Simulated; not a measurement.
# Cu2Ga2S4, r2SCAN: a self-consistent calculation at fixed positions

Program: an electronic-structure code (development build), plane waves with its own PAW datasets. The cell is a known structure type with other elements put in, at an estimated volume. It was generated, and needn't be a real material.

## Input

Lengths are in Å, energies in eV and positions fractional. Keys for the starting density, mixing and convergence are left out.

```yaml
crystal:
  lattice:
    - [0.0, 5.349176, 0.0]
    - [5.349176, 0.0, 0.0]
    - [2.674588, 2.674588, -5.248173]
  atoms:
    - { symbol: Cu, position: [0.0, 0.0, 0.0] }
    - { symbol: Cu, position: [0.75, 0.25, 0.5] }
    - { symbol: Ga, position: [0.5, 0.5, 0.0] }
    - { symbol: Ga, position: [0.25, 0.75, 0.5] }
    - { symbol: S, position: [0.375, 0.37562, 0.75] }
    - { symbol: S, position: [0.62438, 0.125, 0.25] }
    - { symbol: S, position: [0.875, 0.87438, 0.75] }
    - { symbol: S, position: [0.12562, 0.625, 0.25] }
kpoints:
  mp_grid: { grid: [4, 4, 4], shift: [0.0, 0.0, 0.5] }
magnetization:
  spin_polarized: false
scf:
  occupations: { method: fermi_dirac, width: 0.1414 }
  lower_state_search: "off"
hamiltonian:
  pseudopotentials: { kind: paw }
  xc: r2scan
basis:
  ecutwfc: 500
```

## Result

- Free energy: -24471.9710 eV per cell, -3058.9964 eV per atom (its zero depends on the PAW datasets)
- Energy extrapolated to zero smearing: -24471.9705 eV per cell
- Valence electrons: 88
- k-points at the start of the run: 11
- Spin: not polarised

Electrons near each atom are the smooth valence density's integral over a sphere (radii in Å: Cu 1.40, Ga 1.40, S 1.32). The spheres may overlap, only waves up to 11 Å⁻¹ are summed, and the values aren't ionic charges.

| Atom | Electrons |
|---|---|
| Cu 1 | 18.82 |
| Cu 2 | 18.82 |
| Ga 3 | 12.33 |
| Ga 4 | 12.33 |
| S 5 | 5.48 |
| S 6 | 5.48 |
| S 7 | 5.48 |
| S 8 | 5.48 |

Long-wave Fourier components of the smooth valence density, as its integral over the cell times exp(-iG·r), in electrons:

| h k l | d, Å | Re | Im |
|---|---|---|---|
| 0 1 0 | 4.766 | 6.02 | -6.02 |
| 0 1 1 | 4.766 | 6.02 | 6.02 |
| 1 0 0 | 4.766 | 6.02 | 6.02 |
| 1 0 1 | 4.766 | 6.02 | -6.02 |
| 1 1 0 | 3.068 | 47.7 | 11.0 |
| 1 1 2 | 3.068 | 47.7 | -11.0 |
| 1 -1 1 | 3.068 | 47.7 | 11.0 |
| 1 -1 -1 | 3.068 | 47.7 | -11.0 |
| 0 1 2 | 2.928 | 5.61 | -5.61 |
| 0 1 -1 | 2.928 | 5.61 | 5.61 |
| 1 0 2 | 2.928 | 5.61 | 5.61 |
| 1 0 -1 | 2.928 | 5.61 | -5.61 |
| 0 2 1 | 2.675 | 36.2 | 0.00 |
| 2 0 1 | 2.675 | 36.2 | 0.00 |

This state isn't known to be the ground state.
